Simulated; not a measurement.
# V2F6K2, a composed functional: a self-consistent calculation at fixed positions

Program: an electronic-structure code (development build), plane waves with its own PAW datasets. The cell is strained, with displaced atoms. It was generated, and needn't be a real material.

## Input

Lengths are in Å, energies in eV and positions fractional. Keys for the starting density, mixing and convergence are left out.

```yaml
crystal:
  lattice:
    - [8.192164, -0.013251, 0.019383]
    - [-0.006626, 4.121236, -0.002352]
    - [0.009691, -0.002352, 4.101829]
  atoms:
    - { symbol: V, position: [0.230793, 0.489484, 0.54231] }
    - { symbol: V, position: [0.754523, 0.497688, 0.475522] }
    - { symbol: F, position: [0.254039, 0.521776, 0.986194] }
    - { symbol: F, position: [0.749419, 0.520943, 0.965397] }
    - { symbol: F, position: [0.008148, 0.510837, 0.52621] }
    - { symbol: F, position: [0.502997, 0.501196, 0.504717] }
    - { symbol: F, position: [0.243315, 0.010979, 0.509432] }
    - { symbol: F, position: [0.754948, 0.013014, 0.504546] }
    - { symbol: K, position: [0.994085, 0.991359, 0.995299] }
    - { symbol: K, position: [0.490538, 0.994556, 0.033126] }
kpoints:
  mp_grid: { grid: [3, 5, 5], shift: [0.5, 0.5, 0.0] }
magnetization:
  spin_polarized: false
scf:
  occupations: { method: fermi_dirac, width: 0.0725 }
  lower_state_search: "off"
hamiltonian:
  pseudopotentials: { kind: paw }
  xc: { exchange: { pbe: 0.23, rpw86: 0.77 }, correlation: pbe }
basis:
  ecutwfc: 420
```

## Result

- Free energy: -13850.4123 eV per cell, -1385.0412 eV per atom (its zero depends on the PAW datasets)
- Energy extrapolated to zero smearing: -13850.2797 eV per cell
- Valence electrons: 86
- k-points at the start of the run: 38
- Spin: not polarised

Electrons near each atom are the smooth valence density's integral over a sphere (radii in Å: V 1.40, F 0.96, K 1.40). The spheres may overlap, only waves up to 11 Å⁻¹ are summed, and the values aren't ionic charges.

| Atom | Electrons |
|---|---|
| V 1 | 12.91 |
| V 2 | 12.42 |
| F 3 | 6.76 |
| F 4 | 6.73 |
| F 5 | 6.78 |
| F 6 | 6.71 |
| F 7 | 6.73 |
| F 8 | 6.73 |
| K 9 | 7.85 |
| K 10 | 7.84 |

Long-wave Fourier components of the smooth valence density, as its integral over the cell times exp(-iG·r), in electrons:

| h k l | d, Å | Re | Im |
|---|---|---|---|
| 1 0 0 | 8.192 | 2.04 | -0.29 |
| 0 1 0 | 4.121 | -19.6 | 0.96 |
| 0 0 1 | 4.102 | -19.4 | 3.59 |
| 2 0 0 | 4.096 | -19.4 | -1.31 |
| 1 -1 0 | 3.686 | -0.39 | -0.39 |
| 1 1 0 | 3.677 | -1.09 | 0.29 |
| 1 0 1 | 3.675 | 1.56 | 2.14 |
| 1 0 -1 | 3.661 | -5.02 | -2.80 |
| 2 -1 0 | 2.910 | 15.3 | 1.99 |
| 0 1 -1 | 2.909 | 15.1 | 6.89 |
| 0 1 1 | 2.906 | 15.0 | -1.04 |
| 2 0 1 | 2.905 | 15.7 | 0.70 |
| 2 1 0 | 2.901 | 14.9 | 3.70 |
| 2 0 -1 | 2.892 | 13.9 | 6.23 |

This state isn't known to be the ground state.
